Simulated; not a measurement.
# La2Ge2Au2, a composed functional: a self-consistent calculation at fixed positions

Program: an electronic-structure code (development build), plane waves with its own PAW datasets. The cell is a crystal's, with a point defect. It was generated, and needn't be a real material.

## Input

Lengths are in Å, energies in eV and positions fractional. Keys for the starting density, mixing and convergence are left out.

```yaml
crystal:
  lattice:
    - [4.581695, 0.009466, -0.0264]
    - [-2.28265, 4.038371, 0.061856]
    - [-0.048283, 0.102753, 8.374685]
  atoms:
    - { symbol: La, position: [0.040241, 0.009099, 0.990808] }
    - { symbol: La, position: [0.989676, 0.026241, 0.511961] }
    - { symbol: Ge, position: [0.406361, 0.724134, 0.228279] }
    - { symbol: Au, position: [0.67228, 0.364515, 0.729183] }
    - { symbol: Au, position: [0.378513, 0.78883, 0.778431] }
    - { symbol: Ge, position: [0.60907, 0.289718, 0.256268] }
kpoints:
  mp_grid: { grid: [5, 5, 2], shift: [0.0, 0.0, 0.0] }
magnetization:
  spin_polarized: false
scf:
  occupations: { method: fermi_dirac }
  lower_state_search: "off"
hamiltonian:
  pseudopotentials: { kind: paw }
  xc: { exchange: rpw86, correlation: lyp }
basis:
  ecutwfc: 420
```

## Result

- Free energy: -47687.4915 eV per cell, -7947.9153 eV per atom (its zero depends on the PAW datasets)
- Energy extrapolated to zero smearing: -47687.4276 eV per cell
- Valence electrons: 88
- k-points at the start of the run: 26
- Spin: not polarised

Electrons near each atom are the smooth valence density's integral over a sphere (radii in Å: La 1.40, Ge 1.40, Au 1.40). The spheres may overlap, only waves up to 11 Å⁻¹ are summed, and the values aren't ionic charges.

| Atom | Electrons |
|---|---|
| La 1 | 8.22 |
| La 2 | 8.17 |
| Ge 3 | 13.04 |
| Au 4 | 18.09 |
| Au 5 | 18.12 |
| Ge 6 | 13.04 |

Long-wave Fourier components of the smooth valence density, as the integral over the cell of the density times exp(-iG·r), in electrons:

| h k l | d, Å | Re | Im |
|---|---|---|---|
| 0 0 1 | 8.372 | 2.14 | 9.99 |
| 0 0 2 | 4.186 | -38.0 | -1.05 |
| 0 1 0 | 4.042 | 1.22 | 2.04 |
| 1 0 0 | 3.993 | -23.5 | 2.54 |
| 1 -1 0 | 3.978 | -15.1 | -5.53 |
| 0 1 1 | 3.675 | -0.97 | 5.60 |
| 1 -1 -1 | 3.625 | -7.17 | 8.87 |
| 1 0 1 | 3.607 | -3.64 | -4.07 |
| 0 1 -1 | 3.606 | 4.38 | 6.69 |
| 1 0 -1 | 3.602 | -0.23 | -7.94 |
| 1 -1 1 | 3.563 | 3.57 | -3.85 |
| 0 1 2 | 2.944 | 13.2 | 0.25 |
| 1 -1 -2 | 2.916 | 29.8 | 6.70 |
| 1 0 2 | 2.892 | 38.5 | -4.01 |

This state isn't known to be the ground state.
